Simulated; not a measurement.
# Bi4I4S4, a composed functional: a self-consistent calculation at fixed positions

Program: an electronic-structure code (development build), plane waves with its own PAW datasets. The cell is a slab in vacuum. It was generated, and needn't be a real material.

## Input

Lengths are in Å, energies in eV and positions fractional. Keys for the starting density, mixing and convergence are left out.

```yaml
crystal:
  lattice:
    - [4.259214, 0.0, 0.0]
    - [-0.157332, -10.413001, 0.0]
    - [0.0, 0.0, 24.34111948]
  atoms:
    - { symbol: Bi, position: [0.25748, 0.126905, 0.63446522] }
    - { symbol: Bi, position: [0.756822, 0.876441, 0.54245977] }
    - { symbol: Bi, position: [0.253287, 0.370972, 0.45895922] }
    - { symbol: Bi, position: [0.746562, 0.626612, 0.36120169] }
    - { symbol: I, position: [0.253261, 0.825412, 0.40301392] }
    - { symbol: I, position: [0.751267, 0.182161, 0.41836731] }
    - { symbol: I, position: [0.255152, 0.684099, 0.5825173] }
    - { symbol: I, position: [0.751565, 0.326781, 0.59604747] }
    - { symbol: S, position: [0.238025, 0.040431, 0.52723235] }
    - { symbol: S, position: [0.749056, 0.96299, 0.65079667] }
    - { symbol: S, position: [0.249619, 0.459423, 0.34920333] }
    - { symbol: S, position: [0.744716, 0.542183, 0.47231357] }
kpoints:
  mp_grid: { grid: [4, 2, 1], shift: [0.0, 0.0, 0.0] }
magnetization:
  spin_polarized: false
scf:
  occupations: { method: fermi_dirac }
  lower_state_search: "off"
hamiltonian:
  pseudopotentials: { kind: paw }
  xc:
    exchange: { pbe: { weight: 1.0, kappa: 1.133, mu: 0.172 } }
    correlation: pbe
efield:
  axis: 3
  dipole_correction: true
  amplitude: 0.047
basis:
  ecutwfc: 420
```

## Result

- Free energy: -82743.9511 eV per cell, -6895.3293 eV per atom (its zero depends on the PAW datasets)
- Energy extrapolated to zero smearing: -82743.9497 eV per cell
- Valence electrons: 152
- k-points at the start of the run: 6
- Spin: not polarised

Electrons near each atom are the smooth valence density's integral over a sphere (radii in Å: Bi 1.40, I 1.40, S 1.32). The spheres may overlap, only waves up to 11 Å⁻¹ are summed, and the values aren't ionic charges.

| Atom | Electrons |
|---|---|
| Bi 1 | 12.63 |
| Bi 2 | 12.61 |
| Bi 3 | 12.59 |
| Bi 4 | 12.61 |
| I 5 | 15.07 |
| I 6 | 15.09 |
| I 7 | 15.08 |
| I 8 | 15.08 |
| S 9 | 5.20 |
| S 10 | 5.18 |
| S 11 | 5.17 |
| S 12 | 5.15 |

Long-wave Fourier components of the smooth valence density, as its integral over the cell times exp(-iG·r), in electrons:

| h k l | d, Å | Re | Im |
|---|---|---|---|
| 0 0 1 | 24.341 | -124 | -0.17 |
| 0 0 2 | 12.171 | 56.0 | -0.30 |
| 0 1 0 | 10.413 | 0.41 | -0.26 |
| 0 1 1 | 9.574 | 9.14 | 15.8 |
| 0 1 -1 | 9.574 | -10.3 | -14.8 |
| 0 0 3 | 8.114 | 11.6 | 1.20 |
| 0 1 2 | 7.912 | -8.46 | -17.8 |
| 0 1 -2 | 7.912 | 9.94 | 15.8 |
| 0 1 3 | 6.400 | -4.34 | 5.30 |
| 0 1 -3 | 6.400 | 3.41 | -3.13 |
| 0 0 4 | 6.085 | -47.9 | -1.59 |
| 0 1 4 | 5.254 | 22.1 | 8.19 |
| 0 1 -4 | 5.254 | -22.8 | -9.27 |
| 0 2 0 | 5.207 | -19.7 | 1.74 |

This state isn't known to be the ground state.
